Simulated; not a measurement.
# Pd2Se2, PBE +U: a self-consistent calculation at fixed positions

Program: an electronic-structure code (development build), plane waves with its own PAW datasets. The cell is a known structure type with other elements put in, at an estimated volume. It was generated, and needn't be a real material.

## Input

Lengths are in Å, energies in eV and positions fractional. Keys for the starting density, mixing and convergence are left out.

```yaml
crystal:
  lattice:
    - [5.44016004, 2.72008002, 2.72008002]
    - [2.72008002, 5.44016004, 2.72008002]
    - [2.72008002, 2.72008002, 5.44016004]
  atoms:
    - { symbol: Pd, position: [0.0, 0.0, 0.0], spin: 2.0 }
    - { symbol: Pd, position: [0.5, 0.5, 0.5], spin: 2.0 }
    - { symbol: Se, position: [0.25, 0.25, 0.25] }
    - { symbol: Se, position: [0.75, 0.75, 0.75] }
kpoints:
  mp_grid: { grid: [6, 6, 6], shift: [0.0, 0.0, 0.0] }
magnetization:
  spin_polarized: true
scf:
  occupations: { method: gaussian, width: 0.0611 }
hamiltonian:
  pseudopotentials: { kind: paw }
  xc: pbe
  hubbard:
    projectors: all-electron-ortho-atomic
    sites: [{ species: Pd, l: d, u_eff: 1.63 }]
basis:
  ecutwfc: 420
```

## Result

- Free energy: -24883.4081 eV per cell, -6220.8520 eV per atom (its zero depends on the PAW datasets)
- Energy extrapolated to zero smearing: -24883.4036 eV per cell
- Valence electrons: 68
- k-points at the start of the run: 32
- Spin: collinear, with every site's spin moment under 0.01 μB

Electrons near each atom are the smooth valence density's integral over a sphere (radii in Å: Pd 1.40, Se 1.40). The spheres may overlap, only waves up to 11 Å⁻¹ are summed, and the values aren't ionic charges.

| Atom | Electrons |
|---|---|
| Pd 1 | 17.18 |
| Pd 2 | 17.18 |
| Se 3 | 14.86 |
| Se 4 | 14.86 |

Long-wave Fourier components of the smooth valence density, as the integral over the cell of the density times exp(-iG·r), in electrons:

| h k l | d, Å | Re | Im |
|---|---|---|---|
| 1 0 1 | 3.141 | 1.86 | 0.00 |
| 1 1 0 | 3.141 | 1.86 | 0.00 |
| 2 2 2 | 3.141 | 1.87 | 0.00 |
| 0 1 1 | 3.141 | 1.86 | 0.00 |
| 2 1 1 | 2.720 | 41.6 | 0.00 |
| 1 1 2 | 2.720 | 41.6 | 0.00 |
| 1 2 1 | 2.720 | 41.6 | 0.00 |
| 3 3 2 | 1.923 | 28.9 | 0.00 |
| 1 0 -1 | 1.923 | 28.9 | 0.00 |
| 1 -1 0 | 1.923 | 28.9 | 0.00 |
| 3 2 3 | 1.923 | 28.9 | 0.00 |
| 0 1 -1 | 1.923 | 28.9 | 0.00 |
| 2 3 3 | 1.923 | 28.9 | 0.00 |
| 4 3 3 | 1.640 | -2.14 | 0.00 |

This state isn't known to be the ground state.
